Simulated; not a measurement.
# Ge2ClHfO8, r2SCAN: a self-consistent calculation at fixed positions

Program: an electronic-structure code (development build), plane waves with its own PAW datasets. The cell is a crystal's, with a point defect. It was generated, and needn't be a real material.

## Input

Lengths are in Å, energies in eV and positions fractional. Keys for the starting density, mixing and convergence are left out.

```yaml
crystal:
  lattice:
    - [-0.006895, 4.839729, -0.009879]
    - [4.892313, -0.006895, -0.015061]
    - [2.458967, 2.427082, -5.257101]
  atoms:
    - { symbol: Ge, position: [0.982704, 0.978815, 0.016828] }
    - { symbol: Ge, position: [0.747107, 0.244479, 0.528624] }
    - { symbol: Cl, position: [0.508119, 0.463827, 0.998974] }
    - { symbol: Hf, position: [0.264482, 0.762476, 0.488465] }
    - { symbol: O, position: [0.23861, 0.32806, 0.831144] }
    - { symbol: O, position: [0.089918, 0.148711, 0.333003] }
    - { symbol: O, position: [0.905972, 0.862131, 0.812083] }
    - { symbol: O, position: [0.537996, 0.515875, 0.35758] }
    - { symbol: O, position: [0.489354, 0.912329, 0.69919] }
    - { symbol: O, position: [0.636449, 0.103121, 0.168587] }
    - { symbol: O, position: [0.825131, 0.46959, 0.681621] }
    - { symbol: O, position: [0.152178, 0.742539, 0.191941] }
kpoints:
  mp_grid: { grid: [4, 4, 4], shift: [0.5, 0.5, 0.5] }
magnetization:
  spin_polarized: false
scf:
  occupations: { method: fermi_dirac, width: 0.0373 }
  lower_state_search: "off"
hamiltonian:
  pseudopotentials: { kind: paw }
  xc: r2scan
total_charge: 1
basis:
  ecutwfc: 500
```

## Result

- Free energy: -29975.1064 eV per cell, -2497.9255 eV per atom (its zero depends on the PAW datasets)
- Energy extrapolated to zero smearing: -29975.1058 eV per cell
- Valence electrons: 108
- k-points at the start of the run: 32
- Spin: not polarised

Electrons near each atom are the smooth valence density's integral over a sphere (radii in Å: Ge 1.40, Cl 1.28, Hf 1.40, O 0.95). The spheres may overlap, only waves up to 11 Å⁻¹ are summed, and the values aren't ionic charges.

| Atom | Electrons |
|---|---|
| Ge 1 | 14.83 |
| Ge 2 | 14.23 |
| Cl 3 | 5.84 |
| Hf 4 | 24.16 |
| O 5 | 5.65 |
| O 6 | 5.68 |
| O 7 | 5.67 |
| O 8 | 5.71 |
| O 9 | 5.72 |
| O 10 | 5.70 |
| O 11 | 5.67 |
| O 12 | 5.76 |

Long-wave Fourier components of the smooth valence density, as its integral over the cell times exp(-iG·r), in electrons:

| h k l | d, Å | Re | Im |
|---|---|---|---|
| 0 0 1 | 5.245 | -17.4 | 0.38 |
| 0 1 1 | 4.444 | 10.2 | -11.0 |
| 0 1 0 | 4.423 | 10.7 | 9.70 |
| 1 0 1 | 4.401 | 3.97 | 9.57 |
| 1 0 0 | 4.388 | 5.20 | -8.14 |
| 1 -1 0 | 3.446 | -13.2 | -1.66 |
| 1 1 1 | 3.436 | -14.8 | 1.99 |
| 1 1 2 | 2.884 | 41.1 | -1.19 |
| 1 -1 -1 | 2.882 | 35.7 | -0.48 |
| 1 -1 1 | 2.878 | 35.1 | -0.85 |
| 1 1 0 | 2.864 | 36.9 | 0.96 |
| 0 1 2 | 2.853 | 4.13 | 1.24 |
| 1 0 2 | 2.840 | 14.5 | -4.99 |
| 0 1 -1 | 2.836 | 7.31 | -4.09 |

This state isn't known to be the ground state.
